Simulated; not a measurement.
# FeS2, HSE06: a self-consistent calculation at fixed positions

Program: an electronic-structure code (development build), plane waves with its own PAW datasets. The cell is a known structure type with other elements put in, at an estimated volume. It was generated, and needn't be a real material.

## Input

Lengths are in Å, energies in eV and positions fractional. Keys for the starting density, mixing and convergence are left out.

```yaml
crystal:
  lattice:
    - [1.66025, 2.875636, 0.0]
    - [-1.66025, 2.875636, 0.0]
    - [0.0, 0.0, 5.35122]
  atoms:
    - { symbol: Fe, position: [0.0, 0.0, 0.0], spin: 4.0 }
    - { symbol: S, position: [0.33333, 0.33334, 0.2492] }
    - { symbol: S, position: [0.66667, 0.66666, 0.7508] }
kpoints:
  mp_grid: { grid: [4, 4, 2], shift: [0, 0, 0] }
magnetization:
  spin_polarized: true
scf:
  occupations: { method: fermi_dirac }
hamiltonian:
  pseudopotentials: { kind: paw }
  xc: hse06
basis:
  ecutwfc: 420
```

## Result

- Free energy: -6284.6651 eV per cell, -2094.8884 eV per atom (its zero depends on the PAW datasets)
- Energy extrapolated to zero smearing: -6284.6582 eV per cell
- Valence electrons: 28
- Spin: collinear
- Total spin moment of the cell: about 2.0 μB

Electrons near each atom are the smooth valence density's integral over a sphere (radii in Å: Fe 1.40, S 1.32). The spheres may overlap, only waves up to 11 Å⁻¹ are summed, and the values aren't ionic charges. The spin moments are the program's own, from other spheres that don't overlap.

| Atom | Electrons | Spin moment, μB |
|---|---|---|
| Fe 1 | 15.86 | 2.66 |
| S 2 | 5.31 | -0.28 |
| S 3 | 5.31 | -0.28 |

Long-wave Fourier components of the smooth valence density, as its integral over the cell times exp(-iG·r), in electrons:

| h k l | d, Å | Re | Im |
|---|---|---|---|
| 0 0 1 | 5.351 | 14.1 | 0.00 |
| 0 1 0 | 2.876 | 8.63 | 0.00 |
| 1 0 0 | 2.876 | 8.70 | 0.00 |
| 1 1 0 | 2.876 | 8.70 | 0.00 |
| 0 0 2 | 2.676 | 6.41 | 0.00 |
| 0 1 1 | 2.533 | 6.93 | 0.00 |
| 0 1 -1 | 2.533 | 13.2 | 0.00 |
| 1 0 1 | 2.533 | 7.03 | 0.00 |
| 1 0 -1 | 2.533 | 13.3 | 0.00 |
| 1 1 1 | 2.533 | 13.3 | 0.00 |
| 1 1 -1 | 2.533 | 7.03 | 0.00 |
| 0 1 2 | 1.959 | 8.74 | 0.00 |
| 0 1 -2 | 1.959 | 8.86 | 0.00 |
| 1 1 2 | 1.959 | 8.94 | 0.00 |

This state isn't known to be the ground state. A hybrid can settle in a wrong state on a partly filled d or f shell, so these values are doubtful.
